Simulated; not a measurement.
# Hg6Si2O7, a composed functional: a self-consistent calculation at fixed positions

Program: an electronic-structure code (development build), plane waves with its own PAW datasets. The cell is a slab in vacuum. It was generated, and needn't be a real material.

## Input

Lengths are in Å, energies in eV and positions fractional. Keys for the starting density, mixing and convergence are left out.

```yaml
crystal:
  lattice:
    - [7.195289, 0.0, 0.0]
    - [3.061199, 6.581232, 0.0]
    - [0.0, 0.0, 21.50594343]
  atoms:
    - { symbol: Hg, position: [0.186139, 0.203999, 0.48883904] }
    - { symbol: Hg, position: [0.962499, 0.975138, 0.5067403] }
    - { symbol: Hg, position: [0.48441, 0.055419, 0.60476042] }
    - { symbol: Hg, position: [0.158457, 0.6449, 0.40158671] }
    - { symbol: Hg, position: [0.652387, 0.151078, 0.39523958] }
    - { symbol: Hg, position: [0.003416, 0.528637, 0.60134856] }
    - { symbol: Si, position: [0.702003, 0.725163, 0.47709025] }
    - { symbol: Si, position: [0.426162, 0.471467, 0.52873471] }
    - { symbol: O, position: [0.372908, 0.371918, 0.46989807] }
    - { symbol: O, position: [0.777125, 0.823392, 0.53151472] }
    - { symbol: O, position: [0.604137, 0.29305, 0.56373467] }
    - { symbol: O, position: [0.906629, 0.570228, 0.43851853] }
    - { symbol: O, position: [0.548631, 0.906798, 0.43334474] }
    - { symbol: O, position: [0.248577, 0.62056, 0.56339403] }
    - { symbol: O, position: [0.569799, 0.579006, 0.50005948] }
kpoints:
  mp_grid: { grid: [3, 3, 1], shift: [0.5, 0.0, 0.0] }
magnetization:
  spin_polarized: false
scf:
  occupations: { method: fermi_dirac }
  lower_state_search: "off"
hamiltonian:
  pseudopotentials: { kind: paw }
  xc: { exchange: { b88: 0.47, rpw86: 0.53 }, correlation: vwn5 }
efield:
  axis: 3
  dipole_correction: true
  amplitude: -0.287
basis:
  ecutwfc: 420
```

## Result

- Free energy: -89197.0027 eV per cell, -5946.4668 eV per atom (its zero depends on the PAW datasets)
- Energy extrapolated to zero smearing: -89196.8938 eV per cell
- Valence electrons: 170
- k-points at the start of the run: 5
- Spin: not polarised

Electrons near each atom are the smooth valence density's integral over a sphere (radii in Å: Hg 1.40, Si 1.40, O 0.95). The spheres may overlap, only waves up to 11 Å⁻¹ are summed, and the values aren't ionic charges.

| Atom | Electrons |
|---|---|
| Hg 1 | 18.46 |
| Hg 2 | 18.49 |
| Hg 3 | 18.40 |
| Hg 4 | 18.40 |
| Hg 5 | 18.39 |
| Hg 6 | 18.42 |
| Si 7 | 6.86 |
| Si 8 | 8.36 |
| O 9 | 5.83 |
| O 10 | 5.85 |
| O 11 | 5.75 |
| O 12 | 5.73 |
| O 13 | 5.73 |
| O 14 | 5.89 |
| O 15 | 5.87 |

Long-wave Fourier components of the smooth valence density, as its integral over the cell times exp(-iG·r), in electrons:

| h k l | d, Å | Re | Im |
|---|---|---|---|
| 0 0 1 | 21.506 | -150 | 0.03 |
| 0 0 2 | 10.753 | 99.5 | 0.40 |
| 0 0 3 | 7.169 | -39.3 | -1.34 |
| 0 1 0 | 6.581 | 5.46 | -7.56 |
| 1 0 0 | 6.524 | 6.88 | -6.58 |
| 0 1 1 | 6.293 | -4.22 | 5.49 |
| 0 1 -1 | 6.293 | -7.13 | 8.05 |
| 1 0 1 | 6.243 | -6.11 | 6.48 |
| 1 0 -1 | 6.243 | -9.75 | 6.69 |
| 1 1 0 | 6.093 | -24.1 | 46.3 |
| 1 1 1 | 5.862 | 28.8 | -55.4 |
| 1 1 -1 | 5.862 | 9.22 | -19.2 |
| 0 1 2 | 5.613 | 4.29 | -3.06 |
| 0 1 -2 | 5.613 | 8.73 | -6.96 |

This state isn't known to be the ground state.
